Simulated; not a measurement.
# CsP3Zn4, PBE: a self-consistent calculation at fixed positions

Program: an electronic-structure code (development build), plane waves with its own PAW datasets. The cell is strained, with displaced atoms. It was generated, and needn't be a real material.

## Input

Lengths are in Å, energies in eV and positions fractional. Keys for the starting density, mixing and convergence are left out.

```yaml
crystal:
  lattice:
    - [4.193576, 0.025869, -0.014423]
    - [0.025869, 4.044909, -0.017141]
    - [-0.036479, -0.043353, 10.255345]
  atoms:
    - { symbol: Cs, position: [0.004373, 0.994036, 0.491446] }
    - { symbol: P, position: [0.501267, 0.501066, 0.278403] }
    - { symbol: P, position: [0.540616, 0.488684, 0.725769] }
    - { symbol: P, position: [0.01955, 0.98689, 0.99903] }
    - { symbol: Zn, position: [0.998652, 0.492876, 0.158121] }
    - { symbol: Zn, position: [0.524547, 0.980588, 0.14187] }
    - { symbol: Zn, position: [0.989202, 0.516502, 0.839472] }
    - { symbol: Zn, position: [0.52579, 0.973081, 0.841148] }
kpoints:
  mp_grid: { grid: [4, 5, 2], shift: [0.0, 0.5, 0.0] }
magnetization:
  spin_polarized: false
scf:
  occupations: { method: fermi_dirac }
  lower_state_search: "off"
hamiltonian:
  pseudopotentials: { kind: paw }
  xc: pbe
basis:
  ecutwfc: 420
```

## Result

- Free energy: -21216.1426 eV per cell, -2652.0178 eV per atom (its zero depends on the PAW datasets)
- Energy extrapolated to zero smearing: -21216.1343 eV per cell
- Valence electrons: 72
- k-points at the start of the run: 22
- Spin: not polarised

Electrons near each atom are the smooth valence density's integral over a sphere (radii in Å: Cs 1.40, P 1.39, Zn 1.40). The spheres may overlap, only waves up to 11 Å⁻¹ are summed, and the values aren't ionic charges.

| Atom | Electrons |
|---|---|
| Cs 1 | 6.69 |
| P 2 | 4.54 |
| P 3 | 4.69 |
| P 4 | 4.65 |
| Zn 5 | 11.29 |
| Zn 6 | 11.30 |
| Zn 7 | 11.40 |
| Zn 8 | 11.41 |

Long-wave Fourier components of the smooth valence density, as its integral over the cell times exp(-iG·r), in electrons:

| h k l | d, Å | Re | Im |
|---|---|---|---|
| 0 0 1 | 10.255 | 21.0 | 0.42 |
| 0 0 2 | 5.127 | -12.6 | 0.03 |
| 1 0 0 | 4.193 | 1.99 | 4.14 |
| 0 1 0 | 4.045 | 1.49 | 3.59 |
| 1 0 -1 | 3.891 | -0.18 | 2.45 |
| 1 0 1 | 3.872 | -2.85 | 1.13 |
| 0 1 -1 | 3.773 | 1.41 | 1.70 |
| 0 1 1 | 3.752 | -1.37 | 2.19 |
| 0 0 3 | 3.418 | -33.8 | -3.77 |
| 1 0 -2 | 3.257 | 7.96 | -2.80 |
| 1 0 2 | 3.235 | 7.26 | -1.32 |
| 0 1 -2 | 3.189 | 12.7 | -0.44 |
| 0 1 2 | 3.163 | 9.45 | -0.85 |
| 1 1 0 | 2.929 | -25.1 | -0.35 |

This state isn't known to be the ground state.
